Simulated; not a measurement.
# Na2Be2H6, a composed functional: a self-consistent calculation at fixed positions

Program: an electronic-structure code (development build), plane waves with its own PAW datasets. The cell is disordered. It was generated, and needn't be a real material.

## Input

Lengths are in Å, energies in eV and positions fractional. Keys for the starting density, mixing and convergence are left out.

```yaml
crystal:
  lattice:
    - [4.496508, 0.124619, -0.590759]
    - [-0.804578, 3.442862, -0.859859]
    - [0.879886, 1.340833, 4.563149]
  atoms:
    - { symbol: Na, position: [0.977086, 0.368301, 0.76811] }
    - { symbol: Na, position: [0.514786, 0.819105, 0.604619] }
    - { symbol: Be, position: [0.754903, 0.658503, 0.171717] }
    - { symbol: Be, position: [0.449036, 0.26124, 0.999259] }
    - { symbol: H, position: [0.199086, 0.019787, 0.211526] }
    - { symbol: H, position: [0.20548, 0.790756, 0.035656] }
    - { symbol: H, position: [0.105355, 0.308331, 0.212986] }
    - { symbol: H, position: [0.682025, 0.294443, 0.369421] }
    - { symbol: H, position: [0.365741, 0.290843, 0.443786] }
    - { symbol: H, position: [0.989982, 0.876597, 0.953738] }
kpoints:
  mp_grid: { grid: [4, 5, 4], shift: [0.5, 0.5, 0.0] }
magnetization:
  spin_polarized: false
scf:
  occupations: { method: fermi_dirac }
  lower_state_search: "off"
hamiltonian:
  pseudopotentials: { kind: paw }
  xc: { exchange: { pbe: 0.72, rpbe: 0.28 }, correlation: pbe }
total_charge: -1
basis:
  ecutwfc: 420
```

## Result

- Free energy: -3242.5207 eV per cell, -324.2521 eV per atom (its zero depends on the PAW datasets)
- Energy extrapolated to zero smearing: -3242.4888 eV per cell
- Valence electrons: 29
- k-points at the start of the run: 40
- Spin: not polarised

Electrons near each atom are the smooth valence density's integral over a sphere (radii in Å: Na 1.40, Be 1.31, H 0.66). The spheres may overlap, only waves up to 11 Å⁻¹ are summed, and the values aren't ionic charges.

| Atom | Electrons |
|---|---|
| Na 1 | 8.71 |
| Na 2 | 8.67 |
| Be 3 | 2.09 |
| Be 4 | 2.05 |
| H 5 | 0.67 |
| H 6 | 0.64 |
| H 7 | 0.62 |
| H 8 | 0.64 |
| H 9 | 0.62 |
| H 10 | 0.72 |

Long-wave Fourier components of the smooth valence density, as its integral over the cell times exp(-iG·r), in electrons:

| h k l | d, Å | Re | Im |
|---|---|---|---|
| 0 0 1 | 4.826 | -2.70 | 8.83 |
| 1 0 0 | 4.467 | -0.09 | 0.77 |
| 0 1 0 | 3.590 | -1.66 | -0.01 |
| 1 0 1 | 3.391 | 5.63 | 1.32 |
| 1 0 -1 | 3.176 | 8.80 | -3.20 |
| 1 -1 0 | 3.051 | -6.06 | 8.06 |
| 0 1 1 | 2.894 | -1.67 | -6.12 |
| 0 1 -1 | 2.867 | -2.09 | -0.99 |
| 1 -1 1 | 2.623 | -6.67 | -11.0 |
| 1 1 0 | 2.599 | -6.14 | -10.2 |
| 1 -1 -1 | 2.538 | 8.97 | 1.51 |
| 0 0 2 | 2.413 | -3.65 | -4.09 |
| 1 1 1 | 2.333 | 9.75 | -1.65 |
| 1 1 -1 | 2.246 | -4.47 | 8.06 |

This state isn't known to be the ground state.
